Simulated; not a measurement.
# Ga2Sb2Li2, r2SCAN: a self-consistent calculation at fixed positions

Program: an electronic-structure code (development build), plane waves with its own PAW datasets. The cell is a known structure type with other elements put in, then strained and with its atoms displaced. It was generated, and needn't be a real material.

## Input

Lengths are in Å, energies in eV and positions fractional. Keys for the starting density, mixing and convergence are left out.

```yaml
crystal:
  lattice:
    - [4.51626, -0.144914, 0.122239]
    - [-2.383629, 4.053671, -0.074924]
    - [0.198598, -0.025898, 7.360159]
  atoms:
    - { symbol: Ga, position: [0.357928, 0.645639, 0.038245] }
    - { symbol: Ga, position: [0.603643, 0.288089, 0.577027] }
    - { symbol: Sb, position: [0.415272, 0.670008, 0.504179] }
    - { symbol: Sb, position: [0.70322, 0.36867, 0.930569] }
    - { symbol: Li, position: [0.000749, 0.98991, 0.269095] }
    - { symbol: Li, position: [0.926218, 0.980087, 0.71213] }
kpoints:
  mp_grid: { grid: [5, 5, 3], shift: [0.0, 0.0, 0.0] }
magnetization:
  spin_polarized: false
scf:
  occupations: { method: fermi_dirac }
  lower_state_search: "off"
hamiltonian:
  pseudopotentials: { kind: paw }
  xc: r2scan
basis:
  ecutwfc: 500
```

## Result

- Free energy: -20989.3149 eV per cell, -3498.2191 eV per atom (its zero depends on the PAW datasets)
- Energy extrapolated to zero smearing: -20989.2723 eV per cell
- Valence electrons: 62
- k-points at the start of the run: 38
- Spin: not polarised

Electrons near each atom are the smooth valence density's integral over a sphere (radii in Å: Ga 1.40, Sb 1.40, Li 1.40). The spheres may overlap, only waves up to 11 Å⁻¹ are summed, and the values aren't ionic charges.

| Atom | Electrons |
|---|---|
| Ga 1 | 11.93 |
| Ga 2 | 12.18 |
| Sb 3 | 13.30 |
| Sb 4 | 13.24 |
| Li 5 | 2.41 |
| Li 6 | 2.75 |

Long-wave Fourier components of the smooth valence density, as its integral over the cell times exp(-iG·r), in electrons:

| h k l | d, Å | Re | Im |
|---|---|---|---|
| 0 0 1 | 7.352 | -1.18 | 8.78 |
| 1 -1 0 | 4.030 | -8.40 | 2.70 |
| 0 1 0 | 3.975 | -17.2 | 0.15 |
| 1 0 0 | 3.817 | -22.9 | 3.97 |
| 0 0 2 | 3.676 | 27.8 | -5.97 |
| 1 -1 1 | 3.611 | 5.38 | -4.50 |
| 0 1 -1 | 3.503 | -14.8 | 3.09 |
| 0 1 1 | 3.490 | 3.30 | -2.16 |
| 1 -1 -1 | 3.461 | -12.8 | 2.75 |
| 1 0 1 | 3.449 | -3.12 | -2.94 |
| 1 0 -1 | 3.329 | 15.1 | 4.32 |
| 1 -1 2 | 2.787 | -6.23 | 6.51 |
| 1 0 2 | 2.707 | -24.7 | 3.63 |
| 0 1 -2 | 2.705 | -17.6 | 4.55 |

This state isn't known to be the ground state.
